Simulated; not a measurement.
# Se2LuK, r2SCAN: a self-consistent calculation at fixed positions

Program: an electronic-structure code (development build), plane waves with its own PAW datasets. The cell is a known structure type with other elements put in, at an estimated volume. It was generated, and needn't be a real material.

## Input

Lengths are in Å, energies in eV and positions fractional. Keys for the starting density, mixing and convergence are left out.

```yaml
crystal:
  lattice:
    - [4.062136, 0.0, 0.0]
    - [-2.031068, 3.517918, 0.0]
    - [0.0, -2.345275, 7.743113]
  atoms:
    - { symbol: Se, position: [0.23179, 0.46358, 0.69537] }
    - { symbol: Se, position: [0.76821, 0.53642, 0.30463] }
    - { symbol: Lu, position: [0.5, 0.0, 0.5] }
    - { symbol: K, position: [0.0, 0.0, 0.0] }
kpoints:
  mp_grid: { grid: [5, 5, 3], shift: [0.0, 0.5, 0.5] }
magnetization:
  spin_polarized: false
scf:
  occupations: { method: fermi_dirac, width: 0.0137 }
  lower_state_search: "off"
hamiltonian:
  pseudopotentials: { kind: paw }
  xc: r2scan
basis:
  ecutwfc: 500
```

## Result

- Free energy: -27250.3558 eV per cell, -6812.5890 eV per atom (its zero depends on the PAW datasets)
- Energy extrapolated to zero smearing: -27250.3558 eV per cell
- Valence electrons: 66
- k-points at the start of the run: 24
- Spin: not polarised

Electrons near each atom are the smooth valence density's integral over a sphere (radii in Å: Se 1.40, Lu 1.40, K 1.40). The spheres may overlap, only waves up to 11 Å⁻¹ are summed, and the values aren't ionic charges.

| Atom | Electrons |
|---|---|
| Se 1 | 15.20 |
| Se 2 | 15.20 |
| Lu 3 | 22.78 |
| K 4 | 7.85 |

Long-wave Fourier components of the smooth valence density, as its integral over the cell times exp(-iG·r), in electrons:

| h k l | d, Å | Re | Im |
|---|---|---|---|
| 0 0 1 | 7.743 | -25.4 | 0.00 |
| 0 0 2 | 3.872 | 5.86 | 0.00 |
| 0 1 -1 | 3.478 | -10.1 | 0.00 |
| 1 0 0 | 3.478 | -10.1 | 0.00 |
| 1 -1 0 | 3.478 | -10.1 | 0.00 |
| 0 1 0 | 3.367 | 0.85 | 0.00 |
| 1 0 -1 | 3.367 | 0.85 | 0.00 |
| 1 -1 1 | 3.367 | 0.85 | 0.00 |
| 0 1 -2 | 3.009 | 42.0 | 0.00 |
| 1 0 1 | 3.009 | 42.0 | 0.00 |
| 1 -1 -1 | 3.009 | 42.0 | 0.00 |
| 0 1 1 | 2.805 | -0.43 | 0.00 |
| 1 0 -2 | 2.805 | -0.43 | 0.00 |
| 1 -1 2 | 2.805 | -0.43 | 0.00 |

This state isn't known to be the ground state.
